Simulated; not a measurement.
# C2N2H6, a composed functional: a self-consistent calculation at fixed positions

Program: an electronic-structure code (development build), plane waves with its own PAW datasets. The system is an isolated atom, molecule or cluster in a periodic box.

## Input

Lengths are in Å, energies in eV and positions fractional. Keys for the starting density, mixing and convergence are left out.

```yaml
crystal:
  lattice:
    - [13.09092, 0.0, 0.0]
    - [0.0, 12.81854, 0.0]
    - [0.0, 0.0, 14.223159]
  atoms:
    - { symbol: C, position: [0.449225107, 0.508481878, 0.449902334] }
    - { symbol: "N", position: [0.413920239, 0.416136161, 0.500478784] }
    - { symbol: "N", position: [0.407477693, 0.422136017, 0.593615236] }
    - { symbol: C, position: [0.565675272, 0.514954112, 0.455620972] }
    - { symbol: H, position: [0.429642187, 0.509018291, 0.375040307] }
    - { symbol: H, position: [0.424578476, 0.583863839, 0.472056118] }
    - { symbol: H, position: [0.43250135, 0.488870034, 0.624959693] }
    - { symbol: H, position: [0.58920621, 0.531345506, 0.526780693] }
    - { symbol: H, position: [0.592522307, 0.573059992, 0.406775089] }
    - { symbol: H, position: [0.588624932, 0.448523123, 0.445134392] }
kpoints:
  mp_grid: { grid: [1, 1, 1], shift: [0.0, 0.0, 0.0] }
magnetization:
  spin_polarized: false
scf:
  occupations: { method: gaussian, width: 0.0101 }
  lower_state_search: "off"
hamiltonian:
  pseudopotentials: { kind: paw }
  xc: { exchange: r2scan, correlation: pbesol }
basis:
  ecutwfc: 500
```

## Result

- Free energy: -1371.8926 eV per cell, -137.1893 eV per atom (its zero depends on the PAW datasets)
- Energy extrapolated to zero smearing: -1371.8926 eV per cell
- Valence electrons: 24
- k-points at the start of the run: 1
- Spin: not polarised

Electrons near each atom are the smooth valence density's integral over a sphere (radii in Å: C 1.06, N 1.02, H 0.66). The spheres may overlap, only waves up to 11 Å⁻¹ are summed, and the values aren't ionic charges.

| Atom | Electrons |
|---|---|
| C 1 | 4.78 |
| N 2 | 5.28 |
| N 3 | 5.28 |
| C 4 | 4.88 |
| H 5 | 0.89 |
| H 6 | 0.92 |
| H 7 | 0.98 |
| H 8 | 0.90 |
| H 9 | 0.90 |
| H 10 | 1.15 |

Long-wave Fourier components of the smooth valence density, as its integral over the cell times exp(-iG·r), in electrons:

| h k l | d, Å | Re | Im |
|---|---|---|---|
| 0 0 1 | 14.223 | -21.5 | -0.37 |
| 1 0 0 | 13.091 | -20.6 | -4.66 |
| 0 1 0 | 12.819 | -21.7 | -3.63 |
| 1 0 1 | 9.632 | 20.3 | 4.53 |
| 1 0 -1 | 9.632 | 16.7 | 3.46 |
| 0 1 1 | 9.522 | 21.2 | 3.83 |
| 0 1 -1 | 9.522 | 17.7 | 2.59 |
| 1 1 0 | 9.159 | 16.0 | 6.79 |
| 1 -1 0 | 9.159 | 21.3 | 0.95 |
| 1 1 1 | 7.700 | -17.5 | -7.31 |
| 1 1 -1 | 7.700 | -11.4 | -4.43 |
| 1 -1 1 | 7.700 | -19.3 | -0.71 |
| 1 -1 -1 | 7.700 | -19.0 | -0.69 |
| 0 0 2 | 7.112 | 15.3 | 1.18 |

This state isn't known to be the ground state.
